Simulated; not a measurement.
# F8Sc2Li, r2SCAN: a self-consistent calculation at fixed positions

Program: an electronic-structure code (development build), plane waves with its own PAW datasets. The cell is a crystal's, with a point defect. It was generated, and needn't be a real material.

## Input

Lengths are in Å, energies in eV and positions fractional. Keys for the starting density, mixing and convergence are left out.

```yaml
crystal:
  lattice:
    - [0.010975, 4.897545, 0.019675]
    - [4.887918, 0.010975, -0.002678]
    - [2.452155, 2.43436, -4.937163]
  atoms:
    - { symbol: F, position: [0.115015, 0.320752, 0.932158] }
    - { symbol: F, position: [0.82937, 0.993827, 0.421545] }
    - { symbol: F, position: [0.463245, 0.779893, 0.923854] }
    - { symbol: F, position: [0.256373, 0.654666, 0.402959] }
    - { symbol: F, position: [0.874753, 0.661973, 0.079174] }
    - { symbol: F, position: [0.146352, 0.03286, 0.593003] }
    - { symbol: F, position: [0.543282, 0.251827, 0.061642] }
    - { symbol: F, position: [0.736681, 0.397851, 0.588748] }
    - { symbol: Sc, position: [0.869225, 0.614797, 0.752084] }
    - { symbol: Sc, position: [0.122485, 0.381658, 0.256409] }
    - { symbol: Li, position: [0.600967, 0.872578, 0.263056] }
kpoints:
  mp_grid: { grid: [4, 4, 4], shift: [0.5, 0.0, 0.5] }
magnetization:
  spin_polarized: false
scf:
  occupations: { method: fermi_dirac, width: 0.021 }
  lower_state_search: "off"
hamiltonian:
  pseudopotentials: { kind: paw }
  xc: r2scan
basis:
  ecutwfc: 500
```

## Result

- Free energy: -10979.6333 eV per cell, -998.1485 eV per atom (its zero depends on the PAW datasets)
- Energy extrapolated to zero smearing: -10979.6222 eV per cell
- Valence electrons: 81
- k-points at the start of the run: 32
- Spin: not polarised

Electrons near each atom are the smooth valence density's integral over a sphere (radii in Å: F 0.96, Sc 1.40, Li 1.40). The spheres may overlap, only waves up to 11 Å⁻¹ are summed, and the values aren't ionic charges.

| Atom | Electrons |
|---|---|
| F 1 | 6.69 |
| F 2 | 6.76 |
| F 3 | 6.66 |
| F 4 | 6.80 |
| F 5 | 6.76 |
| F 6 | 6.71 |
| F 7 | 6.77 |
| F 8 | 6.74 |
| Sc 9 | 10.06 |
| Sc 10 | 9.92 |
| Li 11 | 4.33 |

Long-wave Fourier components of the smooth valence density, as its integral over the cell times exp(-iG·r), in electrons:

| h k l | d, Å | Re | Im |
|---|---|---|---|
| 0 0 1 | 4.946 | 1.00 | -1.90 |
| 1 0 0 | 4.403 | 12.3 | 2.63 |
| 0 1 1 | 4.384 | -11.3 | -1.67 |
| 0 1 0 | 4.380 | -11.2 | 1.36 |
| 1 0 1 | 4.375 | -14.4 | 1.05 |
| 1 1 1 | 3.467 | -3.18 | 1.35 |
| 1 -1 0 | 3.452 | -2.19 | 1.19 |
| 1 1 0 | 2.846 | -9.27 | -2.98 |
| 1 -1 -1 | 2.839 | -13.8 | -2.63 |
| 1 1 2 | 2.833 | 9.97 | 0.47 |
| 1 -1 1 | 2.822 | 12.6 | 1.12 |
| 1 0 -1 | 2.745 | -2.48 | -1.31 |
| 0 1 2 | 2.735 | -1.78 | -0.98 |
| 0 1 -1 | 2.732 | -4.69 | -0.10 |

This state isn't known to be the ground state.
